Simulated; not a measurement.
# PbLi2Pd, PBE: a self-consistent calculation at fixed positions

Program: an electronic-structure code (development build), plane waves with its own PAW datasets. The cell is a known structure type with other elements put in, then strained and with its atoms displaced. It was generated, and needn't be a real material.

## Input

Lengths are in Å, energies in eV and positions fractional. Keys for the starting density, mixing and convergence are left out.

```yaml
crystal:
  lattice:
    - [0.013089, 3.217064, 3.230994]
    - [3.252385, -0.029754, 3.273838]
    - [3.235798, 3.24332, -0.013167]
  atoms:
    - { symbol: Pb, position: [0.018755, 0.000276, 0.993774] }
    - { symbol: Li, position: [0.254972, 0.262144, 0.248568] }
    - { symbol: Li, position: [0.503198, 0.504009, 0.497038] }
    - { symbol: Pd, position: [0.752673, 0.749788, 0.748075] }
kpoints:
  mp_grid: { grid: [5, 5, 5], shift: [0.5, 0.5, 0.5] }
magnetization:
  spin_polarized: false
scf:
  occupations: { method: fermi_dirac }
  lower_state_search: "off"
hamiltonian:
  pseudopotentials: { kind: paw }
  xc: pbe
basis:
  ecutwfc: 420
```

## Result

- Free energy: -19290.3617 eV per cell, -4822.5904 eV per atom (its zero depends on the PAW datasets)
- Energy extrapolated to zero smearing: -19290.3366 eV per cell
- Valence electrons: 38
- k-points at the start of the run: 63
- Spin: not polarised

Electrons near each atom are the smooth valence density's integral over a sphere (radii in Å: Pb 1.40, Li 1.40, Pd 1.40). The spheres may overlap, only waves up to 11 Å⁻¹ are summed, and the values aren't ionic charges.

| Atom | Electrons |
|---|---|
| Pb 1 | 12.16 |
| Li 2 | 2.75 |
| Li 3 | 2.72 |
| Pd 4 | 17.30 |

Long-wave Fourier components of the smooth valence density, as the integral over the cell of the density times exp(-iG·r), in electrons:

| h k l | d, Å | Re | Im |
|---|---|---|---|
| 0 1 0 | 3.784 | 6.91 | 11.6 |
| 0 0 1 | 3.758 | 6.90 | 11.8 |
| 1 1 1 | 3.738 | 7.17 | -12.1 |
| 1 0 0 | 3.718 | 7.09 | 10.4 |
| 1 1 0 | 3.259 | -4.32 | -0.65 |
| 1 0 1 | 3.245 | -4.30 | -0.53 |
| 0 1 1 | 3.237 | -4.27 | 0.26 |
| 0 1 -1 | 2.319 | 17.6 | -0.52 |
| 1 2 1 | 2.307 | 17.4 | -0.82 |
| 1 -1 0 | 2.293 | 17.3 | -0.69 |
| 1 1 2 | 2.291 | 17.3 | -0.30 |
| 1 0 -1 | 2.286 | 17.2 | -1.20 |
| 2 1 1 | 2.280 | 17.1 | -1.49 |
| 1 2 0 | 1.978 | 2.82 | -6.20 |

This state isn't known to be the ground state.
